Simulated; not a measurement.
# In2Dy2, PBE: a self-consistent calculation at fixed positions

Program: an electronic-structure code (development build), plane waves with its own PAW datasets. The cell is strained, with displaced atoms. It was generated, and needn't be a real material.

## Input

Lengths are in Å, energies in eV and positions fractional. Keys for the starting density, mixing and convergence are left out.

```yaml
crystal:
  lattice:
    - [3.778773, -0.156923, -3.908724]
    - [-0.082744, 3.864925, 0.074179]
    - [3.639094, -0.008565, 3.769045]
  atoms:
    - { symbol: In, position: [0.955149, 0.419511, 0.489736] }
    - { symbol: In, position: [0.503195, 0.498931, 0.972312] }
    - { symbol: Dy, position: [0.980459, 0.976288, 0.974225] }
    - { symbol: Dy, position: [0.521453, 0.010762, 0.441748] }
kpoints:
  mp_grid: { grid: [4, 5, 4], shift: [0.0, 0.5, 0.0] }
magnetization:
  spin_polarized: false
scf:
  occupations: { method: fermi_dirac }
  lower_state_search: "off"
hamiltonian:
  pseudopotentials: { kind: paw }
  xc: pbe
basis:
  ecutwfc: 420
```

## Result

- Free energy: -32400.9312 eV per cell, -8100.2328 eV per atom (its zero depends on the PAW datasets)
- Energy extrapolated to zero smearing: -32400.1659 eV per cell
- Valence electrons: 66
- k-points at the start of the run: 42
- Spin: not polarised

Electrons near each atom are the smooth valence density's integral over a sphere (radii in Å: In 1.40, Dy 1.40). The spheres may overlap, only waves up to 11 Å⁻¹ are summed, and the values aren't ionic charges.

| Atom | Electrons |
|---|---|
| In 1 | 11.57 |
| In 2 | 11.52 |
| Dy 3 | 17.90 |
| Dy 4 | 17.95 |

Long-wave Fourier components of the smooth valence density, as its integral over the cell times exp(-iG·r), in electrons:

| h k l | d, Å | Re | Im |
|---|---|---|---|
| 1 0 0 | 5.427 | -0.40 | 7.60 |
| 0 0 1 | 5.236 | 0.75 | -2.14 |
| 0 1 0 | 3.860 | 12.1 | -3.35 |
| 1 0 -1 | 3.835 | 9.65 | -7.88 |
| 1 0 1 | 3.704 | 10.6 | 2.95 |
| 1 -1 0 | 3.235 | 0.22 | 2.17 |
| 0 1 -1 | 3.114 | 0.56 | 9.93 |
| 0 1 1 | 3.100 | -1.17 | 3.00 |
| 1 1 0 | 3.063 | 2.09 | 0.51 |
| 1 -1 -1 | 2.773 | 36.2 | -10.6 |
| 1 -1 1 | 2.732 | 36.7 | 4.99 |
| 2 0 0 | 2.713 | 35.3 | 3.12 |
| 1 1 -1 | 2.671 | 32.9 | -1.78 |
| 0 0 2 | 2.618 | 32.1 | 14.4 |

This state isn't known to be the ground state.
